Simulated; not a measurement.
# AuTmSn, PBEsol with spin-orbit coupling: a self-consistent calculation at fixed positions

Program: an electronic-structure code (development build), plane waves with its own PAW datasets. The cell is strained, with displaced atoms. It was generated, and needn't be a real material.

## Input

Lengths are in Å, energies in eV and positions fractional. Keys for the starting density, mixing and convergence are left out.

```yaml
crystal:
  lattice:
    - [0.009333, 3.38591, 3.379524]
    - [3.303496, 0.033831, 3.355027]
    - [3.31336, 3.371277, 0.023967]
  atoms:
    - { symbol: Au, position: [0.203946, 0.262392, 0.277785] }
    - { symbol: Tm, position: [0.497116, 0.519221, 0.512488], spin: 2, spin_axis: [0.00195, 0.70777, 0.70644] }
    - { symbol: Sn, position: [0.97352, 0.97713, 0.061936] }
kpoints:
  mp_grid: { grid: [5, 5, 5], shift: [0.5, 0.5, 0.0] }
magnetization:
  noncollinear: true
  spin_orbit: true
scf:
  occupations: { method: fermi_dirac }
hamiltonian:
  pseudopotentials: { kind: paw_fr }
  xc: pbesol
basis:
  ecutwfc: 420
```

## Result

- Free energy: -31808.4454 eV per cell, -10602.8151 eV per atom (its zero depends on the PAW datasets)
- Energy extrapolated to zero smearing: -31808.3199 eV per cell
- Valence electrons: 56
- k-points at the start of the run: 125
- Spin: spinor wavefunctions
- Total spin moment of the cell: about (0.0, 0.9, 0.9) μB

Electrons near each atom are the smooth valence density's integral over a sphere (radii in Å: Au 1.40, Tm 1.40, Sn 1.40). The spheres may overlap, only waves up to 11 Å⁻¹ are summed, and the values aren't ionic charges. The spin moments are the program's own, under a smooth weight round each atom that overlaps its neighbours', so an atom can show some of a neighbour's spin and they needn't add up to the total.

| Atom | Electrons | Spin moment (x, y, z), μB |
|---|---|---|
| Au 1 | 18.01 | 0.00, 0.01, 0.01 |
| Tm 2 | 20.87 | -0.01, 0.80, 0.81 |
| Sn 3 | 12.31 | 0.00, 0.01, 0.01 |

Long-wave Fourier components of the smooth valence density, as its integral over the cell times exp(-iG·r), in electrons:

| h k l | d, Å | Re | Im |
|---|---|---|---|
| 1 1 1 | 3.882 | -8.24 | 16.5 |
| 1 0 0 | 3.868 | -4.06 | -12.2 |
| 0 0 1 | 3.846 | -11.1 | -16.1 |
| 0 1 0 | 3.831 | -9.00 | -10.4 |
| 1 0 1 | 3.361 | 12.6 | -4.45 |
| 1 1 0 | 3.355 | 12.6 | -1.69 |
| 0 1 1 | 3.304 | 12.5 | -2.26 |
| 2 1 1 | 2.392 | 28.4 | 1.30 |
| 1 1 2 | 2.363 | 27.6 | -7.55 |
| 0 1 -1 | 2.358 | 27.7 | 3.52 |
| 1 0 -1 | 2.354 | 26.6 | 8.63 |
| 1 2 1 | 2.354 | 28.0 | -3.93 |
| 1 -1 0 | 2.349 | 27.8 | 5.19 |
| 2 1 2 | 2.035 | -5.28 | -5.76 |

This state isn't known to be the ground state. An open f shell has many self-consistent states, and a run often ends in a higher one.
